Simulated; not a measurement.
# Cr2Cl4, r2SCAN: a self-consistent calculation at fixed positions

Program: an electronic-structure code (development build), plane waves with its own PAW datasets. The cell matches entry 2310476 of the Crystallography Open Database, at 1.016 times its volume per atom.

## Input

Lengths are in Å, energies in eV and positions fractional. Keys for the starting density, mixing and convergence are left out.

```yaml
crystal:
  lattice:
    - [6.655425, 0.0, 0.0]
    - [0.0, 5.987973, 0.0]
    - [0.0, 0.0, 3.498094]
  atoms:
    - { symbol: Cr, position: [0.0, 0.0, 0.0] }
    - { symbol: Cr, position: [0.5, 0.5, 0.5] }
    - { symbol: Cl, position: [0.359, 0.27, 0.0] }
    - { symbol: Cl, position: [0.641, 0.73, 0.0] }
    - { symbol: Cl, position: [0.859, 0.23, 0.5] }
    - { symbol: Cl, position: [0.141, 0.77, 0.5] }
kpoints:
  mp_grid: { grid: [3, 3, 5], shift: [0.5, 0.5, 0.0] }
magnetization:
  spin_polarized: false
scf:
  occupations: { method: cold, width: 0.0109 }
  lower_state_search: "off"
hamiltonian:
  pseudopotentials: { kind: paw }
  xc: r2scan
basis:
  ecutwfc: 500
```

## Result

- Free energy: -11101.5602 eV per cell, -1850.2600 eV per atom (its zero depends on the PAW datasets)
- Energy extrapolated to zero smearing: -11101.5602 eV per cell
- Valence electrons: 56
- k-points at the start of the run: 12
- Spin: not polarised

Electrons near each atom are the smooth valence density's integral over a sphere (radii in Å: Cr 1.40, Cl 1.28). The spheres may overlap, only waves up to 11 Å⁻¹ are summed, and the values aren't ionic charges.

| Atom | Electrons |
|---|---|
| Cr 1 | 12.97 |
| Cr 2 | 12.97 |
| Cl 3 | 6.24 |
| Cl 4 | 6.24 |
| Cl 5 | 6.24 |
| Cl 6 | 6.24 |

Long-wave Fourier components of the smooth valence density, as its integral over the cell times exp(-iG·r), in electrons:

| h k l | d, Å | Re | Im |
|---|---|---|---|
| 1 1 0 | 4.452 | 24.1 | 0.00 |
| 1 -1 0 | 4.452 | 24.1 | 0.00 |
| 2 0 0 | 3.328 | 16.7 | 0.00 |
| 1 0 1 | 3.096 | 9.66 | 0.00 |
| 1 0 -1 | 3.096 | 9.66 | 0.00 |
| 0 1 1 | 3.021 | 16.8 | 0.00 |
| 0 1 -1 | 3.021 | 16.8 | 0.00 |
| 0 2 0 | 2.994 | 5.25 | 0.00 |
| 2 1 0 | 2.909 | 12.9 | 0.00 |
| 2 -1 0 | 2.909 | -12.9 | 0.00 |
| 1 1 1 | 2.751 | -9.27 | 0.00 |
| 1 1 -1 | 2.751 | -9.27 | 0.00 |
| 1 -1 1 | 2.751 | 9.27 | 0.00 |
| 1 -1 -1 | 2.751 | 9.27 | 0.00 |

This state isn't known to be the ground state.
